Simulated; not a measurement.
# Cs2I6Pd2, r2SCAN +U: a self-consistent calculation at fixed positions

Program: an electronic-structure code (development build), plane waves with its own PAW datasets. The cell is a known structure type with other elements put in, then strained and with its atoms displaced. It was generated, and needn't be a real material.

## Input

Lengths are in Å, energies in eV and positions fractional. Keys for the starting density, mixing and convergence are left out.

```yaml
crystal:
  lattice:
    - [8.142085, 0.020209, -0.046327]
    - [-4.053541, 7.046688, 0.025995]
    - [-0.039358, 0.002778, 6.910957]
  atoms:
    - { symbol: Cs, position: [0.332635, 0.662912, 0.748413] }
    - { symbol: Cs, position: [0.661596, 0.330852, 0.252731] }
    - { symbol: I, position: [0.189104, 0.838372, 0.230734] }
    - { symbol: I, position: [0.327984, 0.161976, 0.755987] }
    - { symbol: I, position: [0.166168, 0.323581, 0.236663] }
    - { symbol: I, position: [0.837579, 0.164936, 0.730434] }
    - { symbol: I, position: [0.676433, 0.840564, 0.256249] }
    - { symbol: I, position: [0.833878, 0.659568, 0.738669] }
    - { symbol: Pd, position: [0.984145, 0.978792, 0.001187] }
    - { symbol: Pd, position: [0.0086, 0.99356, 0.516703] }
kpoints:
  mp_grid: { grid: [3, 3, 3], shift: [0.0, 0.5, 0.5] }
magnetization:
  spin_polarized: false
scf:
  occupations: { method: gaussian, width: 0.0134 }
  lower_state_search: "off"
hamiltonian:
  pseudopotentials: { kind: paw }
  xc: r2scan
  hubbard:
    projectors: all-electron-ortho-atomic
    sites: [{ species: I, l: p, u_eff: 3.13 }]
basis:
  ecutwfc: 500
```

## Result

- Free energy: -70515.2479 eV per cell, -7051.5248 eV per atom (its zero depends on the PAW datasets)
- Energy extrapolated to zero smearing: -70515.2479 eV per cell
- Valence electrons: 156
- k-points at the start of the run: 14
- Spin: not polarised

Electrons near each atom are the smooth valence density's integral over a sphere (radii in Å: Cs 1.40, I 1.40, Pd 1.40). The spheres may overlap, only waves up to 11 Å⁻¹ are summed, and the values aren't ionic charges.

| Atom | Electrons |
|---|---|
| Cs 1 | 6.67 |
| Cs 2 | 6.67 |
| I 3 | 15.10 |
| I 4 | 15.11 |
| I 5 | 15.10 |
| I 6 | 15.10 |
| I 7 | 15.11 |
| I 8 | 15.11 |
| Pd 9 | 16.93 |
| Pd 10 | 16.94 |

Eigenvalues of the Hubbard occupation matrices (for one spin):

- I 3 5p: 0.84 0.96 0.98
- I 4 5p: 0.82 0.96 0.98
- I 5 5p: 0.84 0.95 0.98
- I 6 5p: 0.82 0.97 0.98
- I 7 5p: 0.83 0.95 0.98
- I 8 5p: 0.83 0.96 0.98

Long-wave Fourier components of the smooth valence density, as its integral over the cell times exp(-iG·r), in electrons:

| h k l | d, Å | Re | Im |
|---|---|---|---|
| 1 0 0 | 7.067 | 40.6 | -0.39 |
| 0 1 0 | 7.057 | 42.7 | 1.60 |
| 1 -1 0 | 7.037 | 40.7 | -1.79 |
| 0 0 1 | 6.911 | 0.04 | 1.55 |
| 1 0 -1 | 4.965 | 13.7 | -6.86 |
| 1 -1 -1 | 4.956 | -14.3 | -2.75 |
| 0 1 1 | 4.939 | 13.0 | 1.14 |
| 0 1 -1 | 4.935 | -12.9 | 1.96 |
| 1 0 1 | 4.918 | -13.8 | -0.16 |
| 1 -1 1 | 4.906 | 14.6 | 0.82 |
| 1 1 0 | 4.082 | 11.5 | 0.27 |
| 2 -1 0 | 4.071 | 12.1 | 2.13 |
| 1 -2 0 | 4.065 | 11.7 | -0.09 |
| 2 0 0 | 3.534 | -16.4 | 3.69 |

This state isn't known to be the ground state.
